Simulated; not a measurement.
# Ge2Ga8O16Cl, BLYP: a self-consistent calculation at fixed positions

Program: an electronic-structure code (development build), plane waves with its own PAW datasets. The cell is a crystal's, with a point defect. It was generated, and needn't be a real material.

## Input

Lengths are in Å, energies in eV and positions fractional. Keys for the starting density, mixing and convergence are left out.

```yaml
crystal:
  lattice:
    - [-0.060269, 6.204247, -0.128257]
    - [6.143958, -1.612078, 0.232464]
    - [-0.950585, 1.722296, -7.800083]
  atoms:
    - { symbol: Ge, position: [0.030782, 0.986443, 0.963178] }
    - { symbol: Ge, position: [0.466075, 0.975645, 0.98388] }
    - { symbol: Ga, position: [0.374222, 0.176758, 0.647357] }
    - { symbol: Ga, position: [0.861112, 0.143944, 0.661227] }
    - { symbol: Ga, position: [0.15198, 0.838166, 0.35071] }
    - { symbol: Ga, position: [0.650975, 0.800092, 0.340498] }
    - { symbol: Ga, position: [0.233949, 0.610416, 0.687127] }
    - { symbol: Ga, position: [0.715691, 0.649645, 0.723316] }
    - { symbol: Ga, position: [0.263021, 0.391189, 0.285121] }
    - { symbol: Ga, position: [0.740429, 0.315973, 0.286791] }
    - { symbol: O, position: [0.058575, 0.115427, 0.805994] }
    - { symbol: O, position: [0.599192, 0.104216, 0.776963] }
    - { symbol: O, position: [0.435853, 0.860255, 0.182814] }
    - { symbol: O, position: [0.910751, 0.924413, 0.219756] }
    - { symbol: O, position: [0.304187, 0.850647, 0.558175] }
    - { symbol: O, position: [0.840153, 0.868902, 0.566293] }
    - { symbol: O, position: [0.143181, 0.155103, 0.463324] }
    - { symbol: O, position: [0.667121, 0.212434, 0.478821] }
    - { symbol: O, position: [0.214248, 0.814508, 0.929311] }
    - { symbol: O, position: [0.730393, 0.84031, 0.908249] }
    - { symbol: O, position: [0.288757, 0.174777, 0.087404] }
    - { symbol: O, position: [0.783728, 0.195417, 0.066685] }
    - { symbol: O, position: [0.422713, 0.464085, 0.701267] }
    - { symbol: O, position: [0.962374, 0.463268, 0.683839] }
    - { symbol: O, position: [0.055194, 0.538727, 0.303841] }
    - { symbol: O, position: [0.509311, 0.54161, 0.32927] }
    - { symbol: Cl, position: [0.50294, 0.503057, 0.99964] }
kpoints:
  mp_grid: { grid: [3, 3, 3], shift: [0.5, 0.0, 0.0] }
magnetization:
  spin_polarized: false
scf:
  occupations: { method: fermi_dirac }
  lower_state_search: "off"
hamiltonian:
  pseudopotentials: { kind: paw }
  xc: blyp
basis:
  ecutwfc: 420
```

## Result

- Free energy: -49139.4478 eV per cell, -1819.9795 eV per atom (its zero depends on the PAW datasets)
- Energy extrapolated to zero smearing: -49139.3860 eV per cell
- Valence electrons: 235
- k-points at the start of the run: 14
- Spin: not polarised

Electrons near each atom are the smooth valence density's integral over a sphere (radii in Å: Ge 1.40, Ga 1.40, O 0.95, Cl 1.28). The spheres may overlap, only waves up to 11 Å⁻¹ are summed, and the values aren't ionic charges.

| Atom | Electrons |
|---|---|
| Ge 1 | 14.93 |
| Ge 2 | 14.59 |
| Ga 3 | 12.94 |
| Ga 4 | 14.04 |
| Ga 5 | 12.67 |
| Ga 6 | 13.36 |
| Ga 7 | 13.63 |
| Ga 8 | 13.08 |
| Ga 9 | 13.76 |
| Ga 10 | 13.11 |
| O 11 | 5.98 |
| O 12 | 5.90 |
| O 13 | 5.75 |
| O 14 | 5.73 |
| O 15 | 5.72 |
| O 16 | 5.80 |
| O 17 | 5.68 |
| O 18 | 5.80 |
| O 19 | 5.96 |
| O 20 | 5.87 |
| O 21 | 5.79 |
| O 22 | 5.70 |
| O 23 | 5.95 |
| O 24 | 5.82 |
| O 25 | 5.82 |
| O 26 | 6.03 |
| Cl 27 | 6.26 |

Long-wave Fourier components of the smooth valence density, as the integral over the cell of the density times exp(-iG·r), in electrons:

| h k l | d, Å | Re | Im |
|---|---|---|---|
| 0 0 1 | 7.729 | -11.6 | 6.71 |
| 0 1 0 | 6.061 | 28.0 | 1.22 |
| 1 0 0 | 5.875 | -6.65 | -5.05 |
| 1 0 1 | 5.181 | -8.60 | 1.92 |
| 0 1 -1 | 5.164 | 19.8 | -3.14 |
| 1 -1 0 | 4.796 | 7.86 | 6.92 |
| 1 -1 1 | 4.699 | 2.59 | 1.04 |
| 0 1 1 | 4.453 | 25.0 | 9.48 |
| 1 0 -1 | 4.296 | -2.87 | -3.70 |
| 0 0 2 | 3.864 | -27.7 | 1.90 |
| 1 1 0 | 3.809 | 15.1 | 3.17 |
| 1 -1 -1 | 3.648 | 2.63 | -6.05 |
| 1 0 2 | 3.558 | -5.30 | -3.70 |
| 1 -1 2 | 3.523 | 1.20 | -6.36 |

This state isn't known to be the ground state.
